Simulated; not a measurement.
# TbS2Rb, a composed functional: a self-consistent calculation at fixed positions

Program: an electronic-structure code (development build), plane waves with its own PAW datasets. The cell matches entry 4030797 of the Crystallography Open Database, at 1.012 times its volume per atom.

## Input

Lengths are in Å, energies in eV and positions fractional. Keys for the starting density, mixing and convergence are left out.

```yaml
crystal:
  lattice:
    - [2.048097, 3.547404, 0.0]
    - [-2.048097, 3.547404, 0.0]
    - [-2.048097, 1.182465, 7.654932]
  atoms:
    - { symbol: Tb, position: [0.5, 0.0, 0.5], spin: 6.0 }
    - { symbol: S, position: [0.2315, 0.537, 0.6945], spin: 0.0 }
    - { symbol: S, position: [0.7685, 0.463, 0.3055], spin: 0.0 }
    - { symbol: Rb, position: [0.0, 0.0, 0.0], spin: 0.0 }
kpoints:
  mp_grid: { grid: [5, 5, 3], shift: [0, 0, 0] }
magnetization:
  spin_polarized: true
scf:
  occupations: { method: fermi_dirac, width: 0.0468 }
hamiltonian:
  pseudopotentials: { kind: paw }
  xc:
    exchange: hjs_pbesol
    correlation: pbesol
    exx: { coeff: 0.184, omega: 0.216 }
basis:
  ecutwfc: 420
```

## Result

- Free energy: -14874.1042 eV per cell, -3718.5261 eV per atom (its zero depends on the PAW datasets)
- Energy extrapolated to zero smearing: -14874.1042 eV per cell
- Valence electrons: 40
- k-points at the start of the run: 24
- Spin: collinear
- Total spin moment of the cell: about 6.0 μB

Electrons near each atom are the smooth valence density's integral over a sphere (radii in Å: Tb 1.40, S 1.32, Rb 1.40). The spheres may overlap, only waves up to 11 Å⁻¹ are summed, and the values aren't ionic charges. The spin moments are the program's own, from other spheres that don't overlap.

| Atom | Electrons | Spin moment, μB |
|---|---|---|
| Tb 1 | 16.60 | 5.98 |
| S 2 | 5.37 | -0.02 |
| S 3 | 5.37 | -0.02 |
| Rb 4 | 7.47 | 0.00 |

Long-wave Fourier components of the smooth valence density, as its integral over the cell times exp(-iG·r), in electrons:

| h k l | d, Å | Re | Im |
|---|---|---|---|
| 0 0 1 | 7.655 | -13.1 | 0.00 |
| 0 0 2 | 3.828 | 13.0 | 0.00 |
| 1 0 0 | 3.506 | -6.92 | 0.00 |
| 0 1 1 | 3.506 | -6.92 | 0.00 |
| 1 1 0 | 3.506 | -6.92 | 0.00 |
| 1 0 -1 | 3.389 | 11.0 | 0.00 |
| 0 1 0 | 3.389 | 11.0 | 0.00 |
| 1 1 1 | 3.389 | 11.0 | 0.00 |
| 1 0 1 | 3.018 | 20.6 | 0.00 |
| 0 1 2 | 3.018 | 20.6 | 0.00 |
| 1 1 -1 | 3.018 | 20.6 | 0.00 |
| 0 1 -1 | 2.808 | -4.48 | 0.00 |
| 1 0 -2 | 2.808 | -4.48 | 0.00 |
| 1 1 2 | 2.808 | -4.48 | 0.00 |

This state isn't known to be the ground state. An open f shell has many self-consistent states, and a run often ends in a higher one.
